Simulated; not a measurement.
# Ca2Sn2O6, a composed functional: a self-consistent calculation at fixed positions

Program: an electronic-structure code (development build), plane waves with its own PAW datasets. The cell is disordered. It was generated, and needn't be a real material.

## Input

Lengths are in Å, energies in eV and positions fractional. Keys for the starting density, mixing and convergence are left out.

```yaml
crystal:
  lattice:
    - [5.396131, -0.379154, 0.265793]
    - [-0.715385, 4.812248, 0.024501]
    - [-0.761848, -0.646063, 5.332301]
  atoms:
    - { symbol: Ca, position: [0.785273, 0.70452, 0.248377] }
    - { symbol: Ca, position: [0.979012, 0.178764, 0.872835] }
    - { symbol: Sn, position: [0.32932, 0.948296, 0.233384] }
    - { symbol: Sn, position: [0.420215, 0.63353, 0.780765] }
    - { symbol: O, position: [0.500665, 0.280837, 0.996861] }
    - { symbol: O, position: [0.516876, 0.090879, 0.70441] }
    - { symbol: O, position: [0.64971, 0.271508, 0.460168] }
    - { symbol: O, position: [0.937325, 0.235117, 0.332719] }
    - { symbol: O, position: [0.322408, 0.462517, 0.231557] }
    - { symbol: O, position: [0.805904, 0.564632, 0.684911] }
kpoints:
  mp_grid: { grid: [4, 4, 4], shift: [0.5, 0.0, 0.5] }
magnetization:
  spin_polarized: false
scf:
  occupations: { method: fermi_dirac }
  lower_state_search: "off"
hamiltonian:
  pseudopotentials: { kind: paw }
  xc: { exchange: slater, correlation: lda }
basis:
  ecutwfc: 420
```

## Result

- Free energy: -18626.1993 eV per cell, -1862.6199 eV per atom (its zero depends on the PAW datasets)
- Energy extrapolated to zero smearing: -18626.1390 eV per cell
- Valence electrons: 84
- k-points at the start of the run: 32
- Spin: not polarised

Electrons near each atom are the smooth valence density's integral over a sphere (radii in Å: Ca 1.40, Sn 1.40, O 0.95). The spheres may overlap, only waves up to 11 Å⁻¹ are summed, and the values aren't ionic charges.

| Atom | Electrons |
|---|---|
| Ca 1 | 8.58 |
| Ca 2 | 8.45 |
| Sn 3 | 12.33 |
| Sn 4 | 12.27 |
| O 5 | 5.51 |
| O 6 | 5.49 |
| O 7 | 5.43 |
| O 8 | 5.41 |
| O 9 | 5.47 |
| O 10 | 5.48 |

Long-wave Fourier components of the smooth valence density, as its integral over the cell times exp(-iG·r), in electrons:

| h k l | d, Å | Re | Im |
|---|---|---|---|
| 0 0 1 | 5.371 | 3.40 | -3.68 |
| 1 0 0 | 5.259 | -15.2 | 0.56 |
| 0 1 0 | 4.720 | -2.85 | -5.73 |
| 1 -1 0 | 3.987 | -2.05 | -0.80 |
| 1 0 -1 | 3.974 | 3.19 | -3.67 |
| 0 1 -1 | 3.763 | 0.45 | 6.88 |
| 1 0 1 | 3.573 | -6.08 | -12.8 |
| 0 1 1 | 3.362 | 1.82 | -6.73 |
| 1 -1 1 | 3.225 | -1.06 | 3.67 |
| 1 -1 -1 | 3.178 | 15.0 | 4.39 |
| 1 1 0 | 3.176 | 5.22 | -9.92 |
| 1 1 -1 | 2.919 | 2.66 | -6.03 |
| 0 0 2 | 2.686 | -24.1 | 5.65 |
| 2 0 0 | 2.629 | 4.12 | 19.5 |

This state isn't known to be the ground state.
